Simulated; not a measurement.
# OsN6K, a composed functional: a self-consistent calculation at fixed positions

Program: an electronic-structure code (development build), plane waves with its own PAW datasets. The cell is a known structure type with other elements put in, then strained and with its atoms displaced. It was generated, and needn't be a real material.

## Input

Lengths are in Å, energies in eV and positions fractional. Keys for the starting density, mixing and convergence are left out.

```yaml
crystal:
  lattice:
    - [4.637608, -0.053372, -0.106757]
    - [-0.632594, 4.707607, 0.004032]
    - [-0.676911, -0.674023, 4.567219]
  atoms:
    - { symbol: Os, position: [0.981234, 0.982962, 0.010022] }
    - { symbol: "N", position: [0.687294, 0.753587, 0.102948] }
    - { symbol: "N", position: [0.102708, 0.729452, 0.786303] }
    - { symbol: "N", position: [0.75917, 0.086719, 0.701492] }
    - { symbol: "N", position: [0.289412, 0.251383, 0.920097] }
    - { symbol: "N", position: [0.873158, 0.289581, 0.26463] }
    - { symbol: "N", position: [0.230276, 0.892488, 0.254915] }
    - { symbol: K, position: [0.485329, 0.477871, 0.496156] }
kpoints:
  mp_grid: { grid: [2, 2, 2], shift: [0, 0, 0] }
magnetization:
  spin_polarized: false
scf:
  occupations: { method: fermi_dirac }
hamiltonian:
  pseudopotentials: { kind: paw }
  xc:
    exchange: pbe
    correlation: pbe
    exx: { coeff: 0.404, omega: 0.323 }
basis:
  ecutwfc: 420
```

## Result

The hybrid ran on the mesh above. Its free energy and density were then corrected to a 4×4×4 mesh, by adding the change that a PBE run showed between the two meshes.

- Free energy: -15201.2139 eV per cell, -1900.1517 eV per atom (its zero depends on the PAW datasets)
- Valence electrons: 55
- k-points at the start of the run: 8
- Spin: not polarised

Electrons near each atom are the smooth valence density's integral over a sphere (radii in Å: Os 1.40, N 1.02, K 1.40). The spheres may overlap, only waves up to 11 Å⁻¹ are summed, and the values aren't ionic charges.

| Atom | Electrons |
|---|---|
| Os 1 | 17.81 |
| N 2 | 4.71 |
| N 3 | 4.78 |
| N 4 | 4.69 |
| N 5 | 4.49 |
| N 6 | 4.48 |
| N 7 | 5.07 |
| K 8 | 8.01 |

Long-wave Fourier components of the smooth valence density, as its integral over the cell times exp(-iG·r), in electrons:

| h k l | d, Å | Re | Im |
|---|---|---|---|
| 0 1 0 | 4.646 | 10.5 | 0.87 |
| 0 0 1 | 4.549 | 11.2 | -1.72 |
| 1 0 0 | 4.509 | 9.35 | 1.10 |
| 1 0 -1 | 3.552 | 13.0 | -0.33 |
| 1 -1 0 | 3.549 | 13.6 | -0.18 |
| 0 1 -1 | 3.527 | 13.7 | 3.26 |
| 0 1 1 | 3.030 | 14.1 | 2.93 |
| 1 1 0 | 2.994 | 15.0 | 3.22 |
| 1 0 1 | 2.939 | 13.4 | -0.33 |
| 1 -1 -1 | 2.843 | 9.40 | -0.59 |
| 1 1 -1 | 2.801 | 9.02 | 1.74 |
| 1 -1 1 | 2.755 | 8.17 | -0.92 |
| 0 2 0 | 2.323 | 2.17 | 3.50 |
| 1 1 1 | 2.280 | -9.93 | -0.17 |

A later search on this cell and these settings reached a state 18 meV per atom lower, so the state above isn't the ground state.
